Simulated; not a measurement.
# Tl4Se4, a composed functional: a self-consistent calculation at fixed positions

Program: an electronic-structure code (development build), plane waves with its own PAW datasets. The cell is strained, with displaced atoms. It was generated, and needn't be a real material.

## Input

Lengths are in Å, energies in eV and positions fractional. Keys for the starting density, mixing and convergence are left out.

```yaml
crystal:
  lattice:
    - [-3.864218, 3.855505, 3.463681]
    - [3.92821, -3.862621, 3.54515]
    - [3.857706, 3.856109, -3.471834]
  atoms:
    - { symbol: Tl, position: [0.260265, 0.253744, 0.018948] }
    - { symbol: Tl, position: [0.77196, 0.765605, 0.059075] }
    - { symbol: Tl, position: [0.743655, 0.256857, 0.474381] }
    - { symbol: Tl, position: [0.253684, 0.762965, 0.465746] }
    - { symbol: Se, position: [0.6382, 0.167739, 0.784557] }
    - { symbol: Se, position: [0.200558, 0.259669, 0.435416] }
    - { symbol: Se, position: [0.357598, 0.838045, 0.129933] }
    - { symbol: Se, position: [0.862605, 0.695708, 0.471361] }
kpoints:
  mp_grid: { grid: [4, 4, 4], shift: [0.5, 0.5, 0.0] }
magnetization:
  spin_polarized: false
scf:
  occupations: { method: fermi_dirac }
  lower_state_search: "off"
hamiltonian:
  pseudopotentials: { kind: paw }
  xc: { exchange: { pbe: 0.64, slater: 0.36 }, correlation: vwn5 }
basis:
  ecutwfc: 420
```

## Result

- Free energy: -67448.4893 eV per cell, -8431.0612 eV per atom (its zero depends on the PAW datasets)
- Energy extrapolated to zero smearing: -67448.4722 eV per cell
- Valence electrons: 116
- k-points at the start of the run: 32
- Spin: not polarised

Electrons near each atom are the smooth valence density's integral over a sphere (radii in Å: Tl 1.40, Se 1.40). The spheres may overlap, only waves up to 11 Å⁻¹ are summed, and the values aren't ionic charges.

| Atom | Electrons |
|---|---|
| Tl 1 | 11.22 |
| Tl 2 | 11.29 |
| Tl 3 | 11.46 |
| Tl 4 | 11.55 |
| Se 5 | 15.21 |
| Se 6 | 14.96 |
| Se 7 | 15.13 |
| Se 8 | 15.16 |

Long-wave Fourier components of the smooth valence density, as its integral over the cell times exp(-iG·r), in electrons:

| h k l | d, Å | Re | Im |
|---|---|---|---|
| 1 -1 0 | 5.483 | -7.47 | -10.2 |
| 0 0 1 | 5.474 | -14.4 | -13.4 |
| 0 1 0 | 5.257 | 9.84 | -1.17 |
| 0 1 -1 | 5.192 | -8.12 | 2.78 |
| 1 0 0 | 5.181 | -4.29 | -3.00 |
| 1 0 -1 | 5.161 | 0.29 | 1.98 |
| 1 -1 -1 | 3.893 | 2.72 | 17.1 |
| 1 -1 1 | 3.856 | 8.35 | -2.01 |
| 1 1 -1 | 3.504 | 13.7 | -12.0 |
| 1 -2 0 | 3.137 | -23.7 | 7.80 |
| 0 1 1 | 3.131 | 25.9 | 5.75 |
| 1 -2 1 | 3.113 | 31.7 | 1.43 |
| 1 0 1 | 3.105 | -31.7 | -8.08 |
| 2 -1 -1 | 3.093 | -21.0 | 16.0 |

This state isn't known to be the ground state.
